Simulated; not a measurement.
# S6P2Cd2, r2SCAN: a self-consistent calculation at fixed positions

Program: an electronic-structure code (development build), plane waves with its own PAW datasets. The cell is a known structure type with other elements put in, at an estimated volume. It was generated, and needn't be a real material.

## Input

Lengths are in Å, energies in eV and positions fractional. Keys for the starting density, mixing and convergence are left out.

```yaml
crystal:
  lattice:
    - [5.748538, 3.588606, 0.0]
    - [5.748538, -3.588606, 0.0]
    - [1.60997, -3.588606, -5.524925]
  atoms:
    - { symbol: S, position: [0.1818, 0.1349, 0.0469] }
    - { symbol: S, position: [0.8182, 0.8651, 0.9531] }
    - { symbol: P, position: [0.3455, 0.937, 0.4085] }
    - { symbol: P, position: [0.6545, 0.063, 0.5915] }
    - { symbol: S, position: [0.279, 0.221, 0.5] }
    - { symbol: S, position: [0.721, 0.779, 0.5] }
    - { symbol: S, position: [0.2905, 0.6485, 0.642] }
    - { symbol: S, position: [0.7095, 0.3515, 0.358] }
    - { symbol: Cd, position: [0.2715, 0.7285, 0.0] }
    - { symbol: Cd, position: [0.7285, 0.2715, 0.0] }
kpoints:
  mp_grid: { grid: [3, 4, 3], shift: [0.0, 0.5, 0.0] }
magnetization:
  spin_polarized: false
scf:
  occupations: { method: fermi_dirac }
  lower_state_search: "off"
hamiltonian:
  pseudopotentials: { kind: paw }
  xc: r2scan
basis:
  ecutwfc: 500
```

## Result

- Free energy: -23491.2377 eV per cell, -2349.1238 eV per atom (its zero depends on the PAW datasets)
- Energy extrapolated to zero smearing: -23491.1354 eV per cell
- Valence electrons: 86
- k-points at the start of the run: 18
- Spin: not polarised

Electrons near each atom are the smooth valence density's integral over a sphere (radii in Å: S 1.32, P 1.39, Cd 1.40). The spheres may overlap, only waves up to 11 Å⁻¹ are summed, and the values aren't ionic charges.

| Atom | Electrons |
|---|---|
| S 1 | 5.42 |
| S 2 | 5.42 |
| P 3 | 5.32 |
| P 4 | 5.32 |
| S 5 | 5.44 |
| S 6 | 5.44 |
| S 7 | 5.40 |
| S 8 | 5.40 |
| Cd 9 | 18.58 |
| Cd 10 | 18.58 |

Long-wave Fourier components of the smooth valence density, as its integral over the cell times exp(-iG·r), in electrons:

| h k l | d, Å | Re | Im |
|---|---|---|---|
| 0 1 1 | 5.659 | -8.94 | 0.00 |
| 1 0 0 | 5.659 | -8.94 | 0.00 |
| 0 0 1 | 5.525 | 22.6 | 0.00 |
| 1 1 0 | 5.519 | 28.9 | 0.00 |
| 0 1 0 | 4.975 | 3.69 | 0.00 |
| 1 0 -1 | 4.975 | 3.69 | 0.00 |
| 1 1 1 | 4.601 | 26.3 | 0.00 |
| 1 -1 -1 | 3.589 | -17.1 | 0.00 |
| 1 1 -1 | 3.451 | 35.8 | 0.00 |
| 0 1 2 | 3.379 | 3.85 | 0.00 |
| 1 0 1 | 3.379 | 3.85 | 0.00 |
| 1 2 1 | 3.377 | -11.0 | 0.00 |
| 2 1 0 | 3.377 | -11.1 | 0.00 |
| 1 -1 0 | 3.010 | -22.2 | 0.00 |

This state isn't known to be the ground state.
